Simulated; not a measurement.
# K2Cl2, a composed functional: a self-consistent calculation at fixed positions

Program: an electronic-structure code (development build), plane waves with its own PAW datasets. The cell is strained, with displaced atoms. It was generated, and needn't be a real material.

## Input

Lengths are in Å, energies in eV and positions fractional. Keys for the starting density, mixing and convergence are left out.

```yaml
crystal:
  lattice:
    - [-3.299729, 0.010968, 3.311025]
    - [3.297702, 0.00321, 3.308998]
    - [-0.007758, 6.60834, 0.014178]
  atoms:
    - { symbol: K, position: [0.993216, 0.028472, 0.995779] }
    - { symbol: K, position: [0.475253, 0.44169, 0.50714] }
    - { symbol: Cl, position: [0.051995, 0.044355, 0.496593] }
    - { symbol: Cl, position: [0.456982, 0.544185, 0.989843] }
kpoints:
  mp_grid: { grid: [4, 4, 3], shift: [0.5, 0.5, 0.0] }
magnetization:
  spin_polarized: false
scf:
  occupations: { method: fermi_dirac }
  lower_state_search: "off"
hamiltonian:
  pseudopotentials: { kind: paw }
  xc: { exchange: slater, correlation: vwn5 }
basis:
  ecutwfc: 420
```

## Result

- Free energy: -5088.6924 eV per cell, -1272.1731 eV per atom (its zero depends on the PAW datasets)
- Energy extrapolated to zero smearing: -5088.6924 eV per cell
- Valence electrons: 32
- k-points at the start of the run: 24
- Spin: not polarised

Electrons near each atom are the smooth valence density's integral over a sphere (radii in Å: K 1.40, Cl 1.28). The spheres may overlap, only waves up to 11 Å⁻¹ are summed, and the values aren't ionic charges.

| Atom | Electrons |
|---|---|
| K 1 | 7.79 |
| K 2 | 7.83 |
| Cl 3 | 6.18 |
| Cl 4 | 6.16 |

Long-wave Fourier components of the smooth valence density, as its integral over the cell times exp(-iG·r), in electrons:

| h k l | d, Å | Re | Im |
|---|---|---|---|
| 0 0 1 | 6.608 | -0.01 | 0.81 |
| 1 0 0 | 4.674 | -0.02 | -4.00 |
| 0 1 0 | 4.672 | 0.32 | -3.62 |
| 1 0 1 | 3.825 | 3.11 | 0.96 |
| 0 1 1 | 3.817 | 2.57 | 3.20 |
| 0 1 -1 | 3.812 | 2.55 | 4.16 |
| 1 0 -1 | 3.808 | 2.96 | 1.94 |
| 1 1 0 | 3.310 | 17.5 | -0.37 |
| 0 0 2 | 3.304 | 19.0 | 0.49 |
| 1 -1 0 | 3.299 | 18.1 | 1.97 |
| 1 1 1 | 2.965 | 1.10 | -0.70 |
| 1 1 -1 | 2.954 | 1.36 | -1.68 |
| 1 -1 1 | 2.954 | -0.63 | 4.55 |
| 1 -1 -1 | 2.949 | -0.43 | 3.61 |

This state isn't known to be the ground state.
